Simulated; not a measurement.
# Pb6F12Zn, a composed functional: a self-consistent calculation at fixed positions

Program: an electronic-structure code (development build), plane waves with its own PAW datasets. The system is an isolated atom, molecule or cluster in a periodic box.

## Input

Lengths are in Å, energies in eV and positions fractional. Keys for the starting density, mixing and convergence are left out.

```yaml
crystal:
  lattice:
    - [14.955894, 0.0, 0.0]
    - [0.0, 15.610492, 0.0]
    - [0.0, 0.0, 15.25507]
  atoms:
    - { symbol: Pb, position: [0.489235664, 0.26676809, 0.551610691] }
    - { symbol: F, position: [0.45580876, 0.33579318, 0.674617812] }
    - { symbol: F, position: [0.479013248, 0.384297282, 0.486010597] }
    - { symbol: Pb, position: [0.612226748, 0.432473613, 0.285585014] }
    - { symbol: F, position: [0.474030413, 0.414839154, 0.272983424] }
    - { symbol: F, position: [0.586188388, 0.497692214, 0.411880125] }
    - { symbol: Pb, position: [0.27844414, 0.514092952, 0.397479513] }
    - { symbol: F, position: [0.409049047, 0.539639868, 0.408815493] }
    - { symbol: F, position: [0.28236868, 0.396761646, 0.464715329] }
    - { symbol: Pb, position: [0.72155586, 0.496487076, 0.605432159] }
    - { symbol: F, position: [0.584832884, 0.472671949, 0.584749254] }
    - { symbol: F, position: [0.714645334, 0.615388942, 0.532552954] }
    - { symbol: Pb, position: [0.37427043, 0.576490197, 0.711216256] }
    - { symbol: F, position: [0.516950977, 0.60059627, 0.727016576] }
    - { symbol: F, position: [0.399665225, 0.506959975, 0.59563979] }
    - { symbol: Pb, position: [0.509947553, 0.73323191, 0.444888553] }
    - { symbol: F, position: [0.53421777, 0.671010943, 0.325299076] }
    - { symbol: F, position: [0.514179729, 0.63521208, 0.522315276] }
    - { symbol: Zn, position: [0.504847485, 0.504623451, 0.500686125] }
kpoints:
  mp_grid: { grid: [1, 1, 1], shift: [0.0, 0.0, 0.0] }
magnetization:
  spin_polarized: true
scf:
  occupations: { method: fermi_dirac, width: 0.0479 }
hamiltonian:
  pseudopotentials: { kind: paw }
  xc: { exchange: r2scan, correlation: pbesol }
total_charge: 1
basis:
  ecutwfc: 500
```

## Result

- Free energy: -84673.9789 eV per cell, -4456.5252 eV per atom (its zero depends on the PAW datasets)
- Energy extrapolated to zero smearing: -84673.9552 eV per cell
- Valence electrons: 179
- k-points at the start of the run: 1
- Spin: collinear
- Total spin moment of the cell: about -0.6 μB

Electrons near each atom are the smooth valence density's integral over a sphere (radii in Å: Pb 1.40, F 0.96, Zn 1.40). The spheres may overlap, only waves up to 11 Å⁻¹ are summed, and the values aren't ionic charges. The spin moments are the program's own, from other spheres that don't overlap.

| Atom | Electrons | Spin moment, μB |
|---|---|---|
| Pb 1 | 11.85 | -0.01 |
| F 2 | 6.67 | 0.00 |
| F 3 | 6.78 | -0.01 |
| Pb 4 | 11.86 | -0.02 |
| F 5 | 6.71 | 0.00 |
| F 6 | 6.79 | -0.01 |
| Pb 7 | 11.98 | 0.00 |
| F 8 | 6.79 | 0.00 |
| F 9 | 6.70 | 0.00 |
| Pb 10 | 11.87 | -0.01 |
| F 11 | 6.81 | -0.01 |
| F 12 | 6.69 | 0.00 |
| Pb 13 | 11.85 | 0.01 |
| F 14 | 6.68 | 0.00 |
| F 15 | 6.74 | 0.00 |
| Pb 16 | 12.07 | 0.00 |
| F 17 | 6.70 | 0.00 |
| F 18 | 6.82 | 0.00 |
| Zn 19 | 12.15 | 0.00 |

Long-wave Fourier components of the smooth valence density, as its integral over the cell times exp(-iG·r), in electrons:

| h k l | d, Å | Re | Im |
|---|---|---|---|
| 0 1 0 | 15.611 | -132 | 4.25 |
| 0 0 1 | 15.255 | -124 | 0.22 |
| 1 0 0 | 14.956 | -131 | -2.30 |
| 0 1 1 | 10.911 | 88.3 | -2.64 |
| 0 1 -1 | 10.911 | 88.5 | -2.91 |
| 1 1 0 | 10.799 | 84.5 | -0.80 |
| 1 -1 0 | 10.799 | 94.5 | 4.76 |
| 1 0 1 | 10.680 | 88.8 | 1.80 |
| 1 0 -1 | 10.680 | 87.6 | 0.46 |
| 1 1 1 | 8.814 | -49.9 | -0.28 |
| 1 1 -1 | 8.814 | -47.6 | 1.58 |
| 1 -1 1 | 8.814 | -60.4 | -3.64 |
| 1 -1 -1 | 8.814 | -70.5 | -2.23 |
| 0 2 0 | 7.805 | 53.4 | -4.76 |

This state isn't known to be the ground state.
